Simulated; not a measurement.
# Zr7O16, r2SCAN: a self-consistent calculation at fixed positions

Program: an electronic-structure code (development build), plane waves with its own PAW datasets. The cell is a crystal's, with a point defect. It was generated, and needn't be a real material.

## Input

Lengths are in Å, energies in eV and positions fractional. Keys for the starting density, mixing and convergence are left out.

```yaml
crystal:
  lattice:
    - [0.0, 5.05914787, 5.05914787]
    - [5.05914787, 0.0, 5.05914787]
    - [5.05914787, 5.05914787, 0.0]
  atoms:
    - { symbol: Zr, position: [0.0, 0.0, 0.5] }
    - { symbol: Zr, position: [0.0, 0.5, 0.0] }
    - { symbol: Zr, position: [0.0, 0.5, 0.5] }
    - { symbol: Zr, position: [0.5, 0.0, 0.0] }
    - { symbol: Zr, position: [0.5, 0.0, 0.5] }
    - { symbol: Zr, position: [0.5, 0.5, 0.0] }
    - { symbol: Zr, position: [0.5, 0.5, 0.5] }
    - { symbol: O, position: [0.125, 0.125, 0.125], spin: 0.25 }
    - { symbol: O, position: [0.125, 0.125, 0.625], spin: 0.25 }
    - { symbol: O, position: [0.125, 0.625, 0.125], spin: 0.25 }
    - { symbol: O, position: [0.125, 0.625, 0.625] }
    - { symbol: O, position: [0.625, 0.125, 0.125], spin: 0.25 }
    - { symbol: O, position: [0.625, 0.125, 0.625] }
    - { symbol: O, position: [0.625, 0.625, 0.125] }
    - { symbol: O, position: [0.625, 0.625, 0.625] }
    - { symbol: O, position: [0.375, 0.375, 0.375] }
    - { symbol: O, position: [0.375, 0.375, 0.875] }
    - { symbol: O, position: [0.375, 0.875, 0.375] }
    - { symbol: O, position: [0.375, 0.875, 0.875], spin: 0.25 }
    - { symbol: O, position: [0.875, 0.375, 0.375] }
    - { symbol: O, position: [0.875, 0.375, 0.875], spin: 0.25 }
    - { symbol: O, position: [0.875, 0.875, 0.375], spin: 0.25 }
    - { symbol: O, position: [0.875, 0.875, 0.875], spin: 0.25 }
kpoints:
  mp_grid: { grid: [3, 3, 3], shift: [0.0, 0.0, 0.0] }
magnetization:
  spin_polarized: true
scf:
  occupations: { method: fermi_dirac, width: 0.0579 }
hamiltonian:
  pseudopotentials: { kind: paw }
  xc: r2scan
basis:
  ecutwfc: 500
total_charge: -2
```

## Result

- Free energy: -38470.3028 eV per cell, -1672.6219 eV per atom (its zero depends on the PAW datasets)
- Energy extrapolated to zero smearing: -38470.2729 eV per cell
- Valence electrons: 182
- k-points at the start of the run: 4
- Spin: collinear
- Total spin moment of the cell: about 2.0 μB

Electrons near each atom are the smooth valence density's integral over a sphere (radii in Å: Zr 1.40, O 0.95). The spheres may overlap, only waves up to 11 Å⁻¹ are summed, and the values aren't ionic charges. The spin moments are the program's own, from other spheres that don't overlap.

| Atom | Electrons | Spin moment, μB |
|---|---|---|
| Zr 1 | 10.25 | -0.02 |
| Zr 2 | 10.25 | -0.02 |
| Zr 3 | 10.25 | -0.02 |
| Zr 4 | 10.25 | -0.02 |
| Zr 5 | 10.25 | -0.02 |
| Zr 6 | 10.25 | -0.02 |
| Zr 7 | 10.26 | 0.00 |
| O 8 | 5.73 | 0.24 |
| O 9 | 5.73 | 0.24 |
| O 10 | 5.73 | 0.24 |
| O 11 | 5.87 | 0.03 |
| O 12 | 5.73 | 0.24 |
| O 13 | 5.87 | 0.03 |
| O 14 | 5.87 | 0.03 |
| O 15 | 5.87 | 0.03 |
| O 16 | 5.87 | 0.03 |
| O 17 | 5.87 | 0.03 |
| O 18 | 5.87 | 0.03 |
| O 19 | 5.73 | 0.24 |
| O 20 | 5.87 | 0.03 |
| O 21 | 5.73 | 0.24 |
| O 22 | 5.73 | 0.24 |
| O 23 | 5.73 | 0.24 |

Long-wave Fourier components of the smooth valence density, as its integral over the cell times exp(-iG·r), in electrons:

| h k l | d, Å | Re | Im |
|---|---|---|---|
| 0 0 1 | 5.842 | -9.27 | 0.00 |
| 0 1 0 | 5.842 | -9.27 | 0.00 |
| 1 0 0 | 5.842 | -9.27 | 0.00 |
| 1 1 1 | 5.842 | -9.27 | 0.00 |
| 0 1 1 | 5.059 | -8.74 | 0.00 |
| 1 0 1 | 5.059 | -8.74 | 0.00 |
| 1 1 0 | 5.059 | -8.74 | 0.00 |
| 0 1 -1 | 3.577 | -6.85 | 0.00 |
| 1 0 -1 | 3.577 | -6.85 | 0.00 |
| 1 1 2 | 3.577 | -6.85 | 0.00 |
| 1 2 1 | 3.577 | -6.85 | 0.00 |
| 1 -1 0 | 3.577 | -6.85 | 0.00 |
| 2 1 1 | 3.577 | -6.85 | 0.00 |
| 0 1 2 | 3.051 | -5.85 | 0.00 |

This state isn't known to be the ground state.
